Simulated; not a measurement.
# Lu2As2O8, PBE: a self-consistent calculation at fixed positions

Program: an electronic-structure code (development build), plane waves with its own PAW datasets. The cell matches entry 9011135 of the Crystallography Open Database, at 0.988 times its volume per atom.

## Input

Lengths are in Å, energies in eV and positions fractional. Keys for the starting density, mixing and convergence are left out.

```yaml
crystal:
  lattice:
    - [-3.460083, 3.460083, 3.100581]
    - [3.460083, -3.460083, 3.100581]
    - [3.460083, 3.460083, -3.100581]
  atoms:
    - { symbol: Lu, position: [0.875, 0.125, 0.75] }
    - { symbol: Lu, position: [0.125, 0.875, 0.25] }
    - { symbol: As, position: [0.625, 0.375, 0.25] }
    - { symbol: As, position: [0.375, 0.625, 0.75] }
    - { symbol: O, position: [0.6322, 0.1989, 0.4333] }
    - { symbol: O, position: [0.1989, 0.2656, 0.5667] }
    - { symbol: O, position: [0.2656, 0.1989, 0.0667] }
    - { symbol: O, position: [0.1989, 0.6322, 0.9333] }
    - { symbol: O, position: [0.3678, 0.8011, 0.5667] }
    - { symbol: O, position: [0.8011, 0.3678, 0.0667] }
    - { symbol: O, position: [0.7344, 0.8011, 0.9333] }
    - { symbol: O, position: [0.8011, 0.7344, 0.4333] }
kpoints:
  mp_grid: { grid: [4, 4, 4], shift: [0.5, 0.5, 0.5] }
magnetization:
  spin_polarized: false
scf:
  occupations: { method: fermi_dirac }
  lower_state_search: "off"
hamiltonian:
  pseudopotentials: { kind: paw }
  xc: pbe
basis:
  ecutwfc: 420
```

## Result

- Free energy: -43724.4501 eV per cell, -3643.7042 eV per atom (its zero depends on the PAW datasets)
- Energy extrapolated to zero smearing: -43724.4501 eV per cell
- Valence electrons: 128
- k-points at the start of the run: 11
- Spin: not polarised

Electrons near each atom are the smooth valence density's integral over a sphere (radii in Å: Lu 1.40, As 1.40, O 0.95). The spheres may overlap, only waves up to 11 Å⁻¹ are summed, and the values aren't ionic charges.

| Atom | Electrons |
|---|---|
| Lu 1 | 22.99 |
| Lu 2 | 22.99 |
| As 3 | 17.06 |
| As 4 | 17.06 |
| O 5 | 5.85 |
| O 6 | 5.85 |
| O 7 | 5.85 |
| O 8 | 5.85 |
| O 9 | 5.85 |
| O 10 | 5.85 |
| O 11 | 5.85 |
| O 12 | 5.85 |

Long-wave Fourier components of the smooth valence density, as its integral over the cell times exp(-iG·r), in electrons:

| h k l | d, Å | Re | Im |
|---|---|---|---|
| 0 1 0 | 4.618 | 10.7 | 0.00 |
| 0 1 -1 | 4.618 | -10.7 | 0.00 |
| 1 0 0 | 4.618 | 10.7 | 0.00 |
| 1 0 -1 | 4.618 | 10.7 | 0.00 |
| 1 -1 1 | 3.460 | -64.5 | 0.00 |
| 1 -1 -1 | 3.460 | 64.5 | 0.00 |
| 0 1 1 | 2.769 | -0.15 | 0.00 |
| 0 1 -2 | 2.769 | 0.15 | 0.00 |
| 1 0 1 | 2.769 | 0.15 | 0.00 |
| 1 0 -2 | 2.769 | 0.15 | 0.00 |
| 1 -2 0 | 2.769 | 0.15 | 0.00 |
| 1 -2 1 | 2.769 | 0.15 | 0.00 |
| 2 -1 0 | 2.769 | 0.15 | 0.00 |
| 2 -1 -1 | 2.769 | -0.15 | 0.00 |

This state isn't known to be the ground state.
